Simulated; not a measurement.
# LaRh3BI2Ba2O2, r2SCAN +U: a self-consistent calculation at fixed positions

Program: an electronic-structure code (development build), plane waves with its own PAW datasets. The cell is a stack of two films. It was generated, and needn't be a real material.

## Input

Lengths are in Å, energies in eV and positions fractional. Keys for the starting density, mixing and convergence are left out.

```yaml
crystal:
  lattice:
    - [4.18232, -0.095067, 0.02971]
    - [0.095067, -4.161152, -0.016008]
    - [0.100456, 0.054125, 14.19439]
  atoms:
    - { symbol: La, position: [0.27995, 0.887021, 0.056446] }
    - { symbol: Rh, position: [0.720724, 0.851386, 0.250603], spin: 1.0 }
    - { symbol: Rh, position: [0.350572, 0.404877, 0.239878], spin: 1.0 }
    - { symbol: Rh, position: [0.75459, 0.421987, 0.07292], spin: 1.0 }
    - { symbol: B, position: [0.790769, 0.40024, 0.228806] }
    - { symbol: I, position: [0.145962, 0.530593, 0.432497] }
    - { symbol: I, position: [0.725027, 0.015905, 0.906974] }
    - { symbol: Ba, position: [0.201748, 0.504475, 0.78255] }
    - { symbol: Ba, position: [0.680785, 0.018903, 0.509193] }
    - { symbol: O, position: [0.197999, 0.000637, 0.650458] }
    - { symbol: O, position: [0.722301, 0.570668, 0.655087] }
kpoints:
  mp_grid: { grid: [4, 4, 2], shift: [0.5, 0.5, 0.5] }
magnetization:
  spin_polarized: true
scf:
  occupations: { method: fermi_dirac }
hamiltonian:
  pseudopotentials: { kind: paw }
  xc: r2scan
  hubbard: { projectors: atomic, sites: [{ species: Rh, l: d, u_eff: 2.71 }] }
basis:
  ecutwfc: 500
```

## Result

- Free energy: -53788.2671 eV per cell, -4889.8425 eV per atom (its zero depends on the PAW datasets)
- Energy extrapolated to zero smearing: -53788.1992 eV per cell
- Valence electrons: 131
- k-points at the start of the run: 16
- Spin: collinear
- Total spin moment of the cell: about 1.5 μB

Electrons near each atom are the smooth valence density's integral over a sphere (radii in Å: La 1.40, Rh 1.40, B 1.15, I 1.40, Ba 1.40, O 0.95). The spheres may overlap, only waves up to 11 Å⁻¹ are summed, and the values aren't ionic charges. The spin moments are the program's own, from other spheres that don't overlap.

| Atom | Electrons | Spin moment, μB |
|---|---|---|
| La 1 | 8.31 | 0.00 |
| Rh 2 | 16.49 | 0.01 |
| Rh 3 | 16.59 | 0.01 |
| Rh 4 | 16.43 | 0.00 |
| B 5 | 3.35 | 0.00 |
| I 6 | 15.27 | 0.00 |
| I 7 | 15.29 | 0.00 |
| Ba 8 | 7.37 | -0.02 |
| Ba 9 | 7.43 | -0.01 |
| O 10 | 5.39 | 0.81 |
| O 11 | 5.40 | 0.76 |

Long-wave Fourier components of the smooth valence density, as its integral over the cell times exp(-iG·r), in electrons:

| h k l | d, Å | Re | Im |
|---|---|---|---|
| 0 0 1 | 14.193 | 10.4 | -25.3 |
| 0 0 2 | 7.096 | -4.70 | -4.19 |
| 0 0 3 | 4.731 | -2.61 | 9.00 |
| 1 0 0 | 4.179 | -4.81 | 14.0 |
| 0 1 0 | 4.158 | -11.2 | 2.79 |
| 1 0 1 | 4.024 | -6.21 | 27.1 |
| 0 1 -1 | 3.999 | 7.26 | -21.7 |
| 1 0 -1 | 3.993 | -9.07 | 11.6 |
| 0 1 1 | 3.981 | 8.12 | 9.02 |
| 1 0 2 | 3.624 | 13.3 | 10.8 |
| 0 1 -2 | 3.600 | 8.50 | -10.5 |
| 1 0 -2 | 3.578 | 4.98 | 0.98 |
| 0 1 2 | 3.575 | 3.78 | 3.54 |
| 0 0 4 | 3.548 | 13.4 | 8.70 |

This state isn't known to be the ground state.
